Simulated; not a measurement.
# Co2As4, PBE: a self-consistent calculation at fixed positions

Program: an electronic-structure code (development build), plane waves with its own PAW datasets. The cell is a known structure type with other elements put in, then strained and with its atoms displaced. It was generated, and needn't be a real material.

## Input

Lengths are in Å, energies in eV and positions fractional. Keys for the starting density, mixing and convergence are left out.

```yaml
crystal:
  lattice:
    - [5.451395, 0.004457, -0.002406]
    - [0.005077, 6.22715, -0.021687]
    - [-0.001316, -0.010411, 2.995358]
  atoms:
    - { symbol: Co, position: [0.990218, 0.985142, 0.951851] }
    - { symbol: Co, position: [0.452113, 0.515827, 0.498354] }
    - { symbol: As, position: [0.177579, 0.388641, 0.935107] }
    - { symbol: As, position: [0.82579, 0.636719, 0.9545] }
    - { symbol: As, position: [0.65983, 0.119418, 0.519022] }
    - { symbol: As, position: [0.335139, 0.837435, 0.46127] }
kpoints:
  mp_grid: { grid: [4, 3, 6], shift: [0.0, 0.5, 0.5] }
magnetization:
  spin_polarized: false
scf:
  occupations: { method: fermi_dirac }
  lower_state_search: "off"
hamiltonian:
  pseudopotentials: { kind: paw }
  xc: pbe
basis:
  ecutwfc: 420
```

## Result

- Free energy: -29677.2132 eV per cell, -4946.2022 eV per atom (its zero depends on the PAW datasets)
- Energy extrapolated to zero smearing: -29677.1582 eV per cell
- Valence electrons: 94
- k-points at the start of the run: 36
- Spin: not polarised

Electrons near each atom are the smooth valence density's integral over a sphere (radii in Å: Co 1.39, As 1.40). The spheres may overlap, only waves up to 11 Å⁻¹ are summed, and the values aren't ionic charges.

| Atom | Electrons |
|---|---|
| Co 1 | 16.70 |
| Co 2 | 17.26 |
| As 3 | 14.27 |
| As 4 | 14.06 |
| As 5 | 13.98 |
| As 6 | 14.28 |

Long-wave Fourier components of the smooth valence density, as its integral over the cell times exp(-iG·r), in electrons:

| h k l | d, Å | Re | Im |
|---|---|---|---|
| 0 1 0 | 6.227 | -2.20 | 6.84 |
| 1 0 0 | 5.451 | -1.26 | -3.97 |
| 1 1 0 | 4.105 | 13.6 | 8.32 |
| 1 -1 0 | 4.098 | 11.6 | 8.48 |
| 0 2 0 | 3.114 | 21.5 | -1.30 |
| 0 0 1 | 2.995 | -1.46 | 9.24 |
| 2 0 0 | 2.726 | 2.02 | 8.33 |
| 0 1 -1 | 2.707 | -3.46 | 0.97 |
| 1 2 0 | 2.705 | 32.8 | 3.87 |
| 1 -2 0 | 2.702 | -28.1 | -6.31 |
| 0 1 1 | 2.692 | 2.01 | -1.54 |
| 1 0 -1 | 2.626 | 41.5 | -2.44 |
| 1 0 1 | 2.624 | 37.3 | 11.3 |
| 2 1 0 | 2.498 | -18.2 | -5.65 |

This state isn't known to be the ground state.
